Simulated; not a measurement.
# Na6S8Al2, r2SCAN: a self-consistent calculation at fixed positions

Program: an electronic-structure code (development build), plane waves with its own PAW datasets. The cell is a known structure type with other elements put in, then strained and with its atoms displaced. It was generated, and needn't be a real material.

## Input

Lengths are in Å, energies in eV and positions fractional. Keys for the starting density, mixing and convergence are left out.

```yaml
crystal:
  lattice:
    - [6.847184, 0.040907, -0.005805]
    - [0.040907, 6.814732, -0.067016]
    - [-0.005905, -0.068178, 6.776246]
  atoms:
    - { symbol: Na, position: [0.988075, 0.488112, 0.041634] }
    - { symbol: Na, position: [0.50668, 0.987511, 0.933006] }
    - { symbol: Na, position: [0.502161, 0.984944, 0.452635] }
    - { symbol: Na, position: [0.983593, 0.500447, 0.556342] }
    - { symbol: Na, position: [0.000276, 0.010437, 0.489692] }
    - { symbol: Na, position: [0.508619, 0.489478, 0.994392] }
    - { symbol: S, position: [0.207524, 0.169072, 0.172914] }
    - { symbol: S, position: [0.16923, 0.782447, 0.815498] }
    - { symbol: S, position: [0.80185, 0.816762, 0.182075] }
    - { symbol: S, position: [0.813189, 0.215536, 0.806782] }
    - { symbol: S, position: [0.722566, 0.343209, 0.331704] }
    - { symbol: S, position: [0.666719, 0.716389, 0.673385] }
    - { symbol: S, position: [0.31195, 0.685034, 0.317935] }
    - { symbol: S, position: [0.338217, 0.318913, 0.675404] }
    - { symbol: Al, position: [0.026474, 0.003797, 0.995364] }
    - { symbol: Al, position: [0.505958, 0.507684, 0.520164] }
kpoints:
  mp_grid: { grid: [3, 3, 3], shift: [0.5, 0.5, 0.5] }
magnetization:
  spin_polarized: false
scf:
  occupations: { method: fermi_dirac, width: 0.1146 }
  lower_state_search: "off"
hamiltonian:
  pseudopotentials: { kind: paw }
  xc: r2scan
basis:
  ecutwfc: 500
```

## Result

- Free energy: -17273.1762 eV per cell, -1079.5735 eV per atom (its zero depends on the PAW datasets)
- Energy extrapolated to zero smearing: -17272.8808 eV per cell
- Valence electrons: 108
- k-points at the start of the run: 14
- Spin: not polarised

Electrons near each atom are the smooth valence density's integral over a sphere (radii in Å: Na 1.40, S 1.32, Al 1.40). The spheres may overlap, only waves up to 11 Å⁻¹ are summed, and the values aren't ionic charges.

| Atom | Electrons |
|---|---|
| Na 1 | 8.34 |
| Na 2 | 8.32 |
| Na 3 | 8.36 |
| Na 4 | 8.37 |
| Na 5 | 8.27 |
| Na 6 | 8.28 |
| S 7 | 5.42 |
| S 8 | 5.35 |
| S 9 | 5.22 |
| S 10 | 5.25 |
| S 11 | 5.29 |
| S 12 | 5.43 |
| S 13 | 5.26 |
| S 14 | 5.42 |
| Al 15 | 2.69 |
| Al 16 | 3.09 |

Long-wave Fourier components of the smooth valence density, as its integral over the cell times exp(-iG·r), in electrons:

| h k l | d, Å | Re | Im |
|---|---|---|---|
| 1 0 0 | 6.847 | -0.71 | 2.63 |
| 0 1 0 | 6.813 | -1.45 | 0.81 |
| 0 0 1 | 6.775 | -1.10 | 2.07 |
| 1 1 0 | 4.859 | -7.40 | -4.26 |
| 0 1 -1 | 4.853 | -7.49 | 0.52 |
| 1 0 -1 | 4.820 | -5.55 | 0.97 |
| 1 0 1 | 4.812 | -6.52 | -2.56 |
| 1 -1 0 | 4.801 | -8.29 | 0.27 |
| 0 1 1 | 4.757 | -6.91 | -2.15 |
| 1 1 -1 | 3.977 | 1.87 | 1.57 |
| 1 -1 1 | 3.941 | -0.37 | -3.82 |
| 1 1 1 | 3.920 | -2.93 | 0.29 |
| 1 -1 -1 | 3.893 | 0.58 | 0.93 |
| 2 0 0 | 3.423 | 25.4 | 1.75 |

This state isn't known to be the ground state.
